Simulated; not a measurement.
# YGe2Rh2, r2SCAN: a self-consistent calculation at fixed positions

Program: an electronic-structure code (development build), plane waves with its own PAW datasets. The cell is strained, with displaced atoms. It was generated, and needn't be a real material.

## Input

Lengths are in Å, energies in eV and positions fractional. Keys for the starting density, mixing and convergence are left out.

```yaml
crystal:
  lattice:
    - [-0.053856, 4.071592, 0.117454]
    - [4.180994, -0.053856, -0.073266]
    - [2.154701, 1.862774, -5.393573]
  atoms:
    - { symbol: "Y", position: [0.002157, 5.1e-05, 0.004792] }
    - { symbol: Ge, position: [0.382561, 0.390478, 0.242617] }
    - { symbol: Ge, position: [0.626768, 0.62434, 0.763156] }
    - { symbol: Rh, position: [0.73969, 0.258655, 0.500478] }
    - { symbol: Rh, position: [0.26502, 0.74314, 0.505312] }
kpoints:
  mp_grid: { grid: [5, 5, 4], shift: [0.5, 0.5, 0.0] }
magnetization:
  spin_polarized: false
scf:
  occupations: { method: fermi_dirac, width: 0.0173 }
  lower_state_search: "off"
hamiltonian:
  pseudopotentials: { kind: paw }
  xc: r2scan
basis:
  ecutwfc: 500
```

## Result

- Free energy: -25300.4493 eV per cell, -5060.0899 eV per atom (its zero depends on the PAW datasets)
- Energy extrapolated to zero smearing: -25300.4474 eV per cell
- Valence electrons: 73
- k-points at the start of the run: 51
- Spin: not polarised

Electrons near each atom are the smooth valence density's integral over a sphere (radii in Å: Y 1.40, Ge 1.40, Rh 1.40). The spheres may overlap, only waves up to 11 Å⁻¹ are summed, and the values aren't ionic charges.

| Atom | Electrons |
|---|---|
| Y 1 | 8.75 |
| Ge 2 | 13.31 |
| Ge 3 | 13.30 |
| Rh 4 | 16.42 |
| Rh 5 | 16.41 |

Long-wave Fourier components of the smooth valence density, as its integral over the cell times exp(-iG·r), in electrons:

| h k l | d, Å | Re | Im |
|---|---|---|---|
| 0 0 1 | 5.407 | -19.4 | 0.25 |
| 0 1 1 | 3.942 | -8.19 | 0.80 |
| 1 0 0 | 3.877 | -11.2 | 0.40 |
| 0 1 0 | 3.854 | -10.9 | 0.76 |
| 1 0 1 | 3.739 | -7.12 | 0.40 |
| 1 -1 0 | 2.951 | 3.18 | 0.46 |
| 1 1 1 | 2.879 | 3.00 | -1.20 |
| 0 1 2 | 2.775 | 16.3 | -1.26 |
| 1 0 -1 | 2.774 | 17.9 | -0.05 |
| 0 0 2 | 2.704 | 5.82 | -0.32 |
| 0 1 -1 | 2.686 | 17.0 | -0.17 |
| 1 -1 -1 | 2.662 | 24.1 | 0.27 |
| 1 0 2 | 2.626 | 13.3 | -0.94 |
| 1 1 0 | 2.558 | 23.8 | -0.52 |

This state isn't known to be the ground state.
